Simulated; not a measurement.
# KAs4O6I, LDA: a self-consistent calculation at fixed positions

Program: an electronic-structure code (development build), plane waves with its own PAW datasets. The cell is a known structure type with other elements put in, then strained and with its atoms displaced. It was generated, and needn't be a real material.

## Input

Lengths are in Å, energies in eV and positions fractional. Keys for the starting density, mixing and convergence are left out.

```yaml
crystal:
  lattice:
    - [5.473896, 0.002154, 0.007964]
    - [-2.735083, 4.736674, -0.007523]
    - [0.013566, -0.006965, 9.341792]
  atoms:
    - { symbol: K, position: [0.999626, 0.001504, 0.499085] }
    - { symbol: As, position: [0.334397, 0.664138, 0.207597] }
    - { symbol: As, position: [0.66967, 0.335608, 0.205276] }
    - { symbol: As, position: [0.333848, 0.667251, 0.788731] }
    - { symbol: As, position: [0.664041, 0.33663, 0.796298] }
    - { symbol: O, position: [0.500564, 0.00169, 0.318199] }
    - { symbol: O, position: [0.499295, 0.504653, 0.319717] }
    - { symbol: O, position: [0.003312, 0.501838, 0.318606] }
    - { symbol: O, position: [0.999464, 0.50319, 0.681134] }
    - { symbol: O, position: [0.495177, 0.504305, 0.68643] }
    - { symbol: O, position: [0.499531, 0.003388, 0.684553] }
    - { symbol: I, position: [0.006102, 0.0062, 0.997504] }
kpoints:
  mp_grid: { grid: [4, 4, 2], shift: [0.0, 0.0, 0.0] }
magnetization:
  spin_polarized: false
scf:
  occupations: { method: fermi_dirac }
  lower_state_search: "off"
hamiltonian:
  pseudopotentials: { kind: paw }
  xc: lda
basis:
  ecutwfc: 420
```

## Result

- Free energy: -31277.5026 eV per cell, -2606.4586 eV per atom (its zero depends on the PAW datasets)
- Energy extrapolated to zero smearing: -31277.5026 eV per cell
- Valence electrons: 122
- k-points at the start of the run: 20
- Spin: not polarised

Electrons near each atom are the smooth valence density's integral over a sphere (radii in Å: K 1.40, As 1.40, O 0.95, I 1.40). The spheres may overlap, only waves up to 11 Å⁻¹ are summed, and the values aren't ionic charges.

| Atom | Electrons |
|---|---|
| K 1 | 7.76 |
| As 2 | 14.54 |
| As 3 | 14.37 |
| As 4 | 14.73 |
| As 5 | 14.40 |
| O 6 | 5.62 |
| O 7 | 5.62 |
| O 8 | 5.63 |
| O 9 | 5.62 |
| O 10 | 5.68 |
| O 11 | 5.64 |
| I 12 | 15.08 |

Long-wave Fourier components of the smooth valence density, as the integral over the cell of the density times exp(-iG·r), in electrons:

| h k l | d, Å | Re | Im |
|---|---|---|---|
| 0 0 1 | 9.342 | 8.38 | 0.37 |
| 1 0 0 | 4.741 | -15.0 | -0.74 |
| 1 -1 0 | 4.738 | -14.4 | 0.30 |
| 0 1 0 | 4.738 | -15.4 | -0.12 |
| 0 0 2 | 4.671 | -42.5 | 0.62 |
| 1 -1 1 | 4.231 | 4.96 | -0.41 |
| 1 0 1 | 4.231 | 4.49 | -0.08 |
| 0 1 -1 | 4.228 | 4.46 | -1.32 |
| 1 0 -1 | 4.225 | 3.76 | 0.47 |
| 0 1 1 | 4.223 | 4.01 | -0.87 |
| 1 -1 -1 | 4.220 | 4.19 | -1.12 |
| 1 -1 2 | 3.332 | 40.6 | 0.15 |
| 1 0 2 | 3.330 | 40.4 | 0.30 |
| 0 1 -2 | 3.329 | 40.4 | -1.81 |

This state isn't known to be the ground state.
